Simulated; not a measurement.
# O8Se2Cr, r2SCAN: a self-consistent calculation at fixed positions

Program: an electronic-structure code (development build), plane waves with its own PAW datasets. The cell is a crystal's, with a point defect. It was generated, and needn't be a real material.

## Input

Lengths are in Å, energies in eV and positions fractional. Keys for the starting density, mixing and convergence are left out.

```yaml
crystal:
  lattice:
    - [2.726577, 4.179042, 0.088736]
    - [2.618011, -4.10654, -0.028106]
    - [-0.071229, -0.091669, -6.420188]
  atoms:
    - { symbol: O, position: [0.722192, 0.773842, 0.749545] }
    - { symbol: O, position: [0.289511, 0.238564, 0.250829] }
    - { symbol: O, position: [0.772124, 0.717318, 0.253222] }
    - { symbol: O, position: [0.231107, 0.281041, 0.748703] }
    - { symbol: O, position: [0.238802, 0.759445, 0.975402] }
    - { symbol: O, position: [0.75633, 0.239366, 0.476595] }
    - { symbol: O, position: [0.759084, 0.246711, 0.021346] }
    - { symbol: O, position: [0.24117, 0.759274, 0.520512] }
    - { symbol: Se, position: [0.351142, 0.654769, 0.747548] }
    - { symbol: Se, position: [0.647085, 0.358209, 0.247652] }
    - { symbol: Cr, position: [0.996034, 0.995297, 0.496266] }
kpoints:
  mp_grid: { grid: [4, 4, 3], shift: [0.0, 0.5, 0.5] }
magnetization:
  spin_polarized: false
scf:
  occupations: { method: fermi_dirac }
  lower_state_search: "off"
hamiltonian:
  pseudopotentials: { kind: paw }
  xc: r2scan
total_charge: 1
basis:
  ecutwfc: 500
```

## Result

- Free energy: -18877.5162 eV per cell, -1716.1378 eV per atom (its zero depends on the PAW datasets)
- Energy extrapolated to zero smearing: -18877.3748 eV per cell
- Valence electrons: 93
- k-points at the start of the run: 24
- Spin: not polarised

Electrons near each atom are the smooth valence density's integral over a sphere (radii in Å: O 0.95, Se 1.40, Cr 1.40). The spheres may overlap, only waves up to 11 Å⁻¹ are summed, and the values aren't ionic charges.

| Atom | Electrons |
|---|---|
| O 1 | 5.65 |
| O 2 | 5.73 |
| O 3 | 5.81 |
| O 4 | 5.69 |
| O 5 | 5.47 |
| O 6 | 5.67 |
| O 7 | 5.46 |
| O 8 | 5.72 |
| Se 9 | 17.36 |
| Se 10 | 17.74 |
| Cr 11 | 13.15 |

Long-wave Fourier components of the smooth valence density, as its integral over the cell times exp(-iG·r), in electrons:

| h k l | d, Å | Re | Im |
|---|---|---|---|
| 0 0 1 | 6.417 | -12.4 | -0.27 |
| 1 0 0 | 4.544 | -3.80 | 0.26 |
| 0 1 0 | 4.436 | -3.88 | 0.84 |
| 1 -1 0 | 4.141 | 2.78 | -0.80 |
| 1 0 -1 | 3.769 | -31.8 | -0.15 |
| 0 1 -1 | 3.655 | 11.2 | -1.63 |
| 1 0 1 | 3.650 | 11.6 | 0.15 |
| 0 1 1 | 3.644 | -31.7 | 0.29 |
| 1 -1 -1 | 3.524 | 17.7 | 0.76 |
| 1 -1 1 | 3.436 | -37.1 | -1.67 |
| 0 0 2 | 3.208 | -13.1 | 0.25 |
| 1 1 0 | 2.671 | 27.8 | 0.44 |
| 1 0 -2 | 2.664 | 21.7 | -0.54 |
| 0 1 -2 | 2.604 | 21.5 | -0.94 |

This state isn't known to be the ground state.
